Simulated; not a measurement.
# YbBV3, r2SCAN: a self-consistent calculation at fixed positions

Program: an electronic-structure code (development build), plane waves with its own PAW datasets. The cell is a known structure type with other elements put in, at an estimated volume. It was generated, and needn't be a real material.

## Input

Lengths are in Å, energies in eV and positions fractional. Keys for the starting density, mixing and convergence are left out.

```yaml
crystal:
  lattice:
    - [4.08642394, 0.0, 0.0]
    - [0.0, 4.08642394, 0.0]
    - [0.0, 0.0, 4.08642394]
  atoms:
    - { symbol: Yb, position: [0.0, 0.0, 0.0] }
    - { symbol: B, position: [0.5, 0.5, 0.5] }
    - { symbol: V, position: [0.0, 0.5, 0.5] }
    - { symbol: V, position: [0.5, 0.0, 0.5] }
    - { symbol: V, position: [0.5, 0.5, 0.0] }
kpoints:
  mp_grid: { grid: [5, 5, 5], shift: [0.0, 0.0, 0.0] }
magnetization:
  spin_polarized: false
scf:
  occupations: { method: methfessel_paxton, width: 0.2036 }
  lower_state_search: standard
hamiltonian:
  pseudopotentials: { kind: paw }
  xc: r2scan
basis:
  ecutwfc: 500
```

## Result

- Free energy: -22711.6985 eV per cell, -4542.3397 eV per atom (its zero depends on the PAW datasets)
- Energy extrapolated to zero smearing: -22711.6993 eV per cell
- Valence electrons: 66
- k-points at the start of the run: 10
- Spin: not polarised

Electrons near each atom are the smooth valence density's integral over a sphere (radii in Å: Yb 1.40, B 1.15, V 1.40). The spheres may overlap, only waves up to 11 Å⁻¹ are summed, and the values aren't ionic charges.

| Atom | Electrons |
|---|---|
| Yb 1 | 22.40 |
| B 2 | 3.56 |
| V 3 | 12.56 |
| V 4 | 12.56 |
| V 5 | 12.56 |

Long-wave Fourier components of the smooth valence density, as its integral over the cell times exp(-iG·r), in electrons:

| h k l | d, Å | Re | Im |
|---|---|---|---|
| 0 0 1 | 4.086 | 7.01 | 0.00 |
| 0 1 0 | 4.086 | 7.01 | 0.00 |
| 1 0 0 | 4.086 | 7.01 | 0.00 |
| 0 1 1 | 2.889 | 9.39 | 0.00 |
| 0 1 -1 | 2.889 | 9.39 | 0.00 |
| 1 0 1 | 2.889 | 9.39 | 0.00 |
| 1 0 -1 | 2.889 | 9.39 | 0.00 |
| 1 1 0 | 2.889 | 9.39 | 0.00 |
| 1 -1 0 | 2.889 | 9.39 | 0.00 |
| 1 1 1 | 2.359 | 33.1 | 0.00 |
| 1 1 -1 | 2.359 | 33.1 | 0.00 |
| 1 -1 1 | 2.359 | 33.1 | 0.00 |
| 1 -1 -1 | 2.359 | 33.1 | 0.00 |
| 0 0 2 | 2.043 | 30.1 | 0.00 |

This state isn't known to be the ground state.
